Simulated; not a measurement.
# P3Ag3Ca3, a composed functional: a self-consistent calculation at fixed positions

Program: an electronic-structure code (development build), plane waves with its own PAW datasets. The cell is a slab in vacuum. It was generated, and needn't be a real material.

## Input

Lengths are in Å, energies in eV and positions fractional. Keys for the starting density, mixing and convergence are left out.

```yaml
crystal:
  lattice:
    - [7.142619, 0.0, 0.0]
    - [-3.350761, 6.108669, 0.0]
    - [0.0, 0.0, 14.858087]
  atoms:
    - { symbol: P, position: [0.330909, 0.690249, 0.075712] }
    - { symbol: P, position: [0.658806, 0.318879, 0.067732] }
    - { symbol: Ag, position: [0.283837, 0.012514, 0.071677] }
    - { symbol: Ag, position: [0.756475, 0.715302, 0.066257] }
    - { symbol: Ag, position: [0.98341, 0.234054, 0.077612] }
    - { symbol: Ca, position: [0.583818, 0.998022, 0.217701] }
    - { symbol: Ca, position: [0.407382, 0.396858, 0.225597] }
    - { symbol: Ca, position: [0.986246, 0.580738, 0.209218] }
    - { symbol: P, position: [0.993373, 0.000281, 0.20217] }
kpoints:
  mp_grid: { grid: [3, 3, 1], shift: [0.5, 0.0, 0.0] }
magnetization:
  spin_polarized: false
scf:
  occupations: { method: fermi_dirac }
  lower_state_search: "off"
hamiltonian:
  pseudopotentials: { kind: paw }
  xc:
    exchange: { pbe: { weight: 1.0, kappa: 0.88, mu: 0.2718 } }
    correlation: lda
basis:
  ecutwfc: 420
```

## Result

- Free energy: -30959.1389 eV per cell, -3439.9043 eV per atom (its zero depends on the PAW datasets)
- Energy extrapolated to zero smearing: -30959.0567 eV per cell
- Valence electrons: 102
- k-points at the start of the run: 5
- Spin: not polarised

Electrons near each atom are the smooth valence density's integral over a sphere (radii in Å: P 1.39, Ag 1.40, Ca 1.40). The spheres may overlap, only waves up to 11 Å⁻¹ are summed, and the values aren't ionic charges.

| Atom | Electrons |
|---|---|
| P 1 | 4.34 |
| P 2 | 4.43 |
| Ag 3 | 18.11 |
| Ag 4 | 18.00 |
| Ag 5 | 18.04 |
| Ca 6 | 8.45 |
| Ca 7 | 8.39 |
| Ca 8 | 8.45 |
| P 9 | 4.46 |

Long-wave Fourier components of the smooth valence density, as its integral over the cell times exp(-iG·r), in electrons:

| h k l | d, Å | Re | Im |
|---|---|---|---|
| 0 0 1 | 14.858 | 66.5 | -61.4 |
| 0 0 2 | 7.429 | 10.5 | -61.3 |
| 1 0 0 | 6.262 | 8.23 | 2.56 |
| 0 1 0 | 6.109 | 10.4 | -2.44 |
| 1 -1 0 | 6.069 | 7.76 | -5.25 |
| 1 0 1 | 5.771 | 9.90 | -0.59 |
| 1 0 -1 | 5.771 | 8.46 | 5.40 |
| 0 1 1 | 5.650 | 7.79 | -4.52 |
| 0 1 -1 | 5.650 | 12.8 | 3.21 |
| 1 -1 1 | 5.618 | 6.00 | -6.77 |
| 1 -1 -1 | 5.618 | 9.55 | -2.59 |
| 0 0 3 | 4.953 | -4.56 | -33.2 |
| 1 0 2 | 4.788 | 8.71 | -7.36 |
| 1 0 -2 | 4.788 | 6.14 | 11.1 |

This state isn't known to be the ground state.
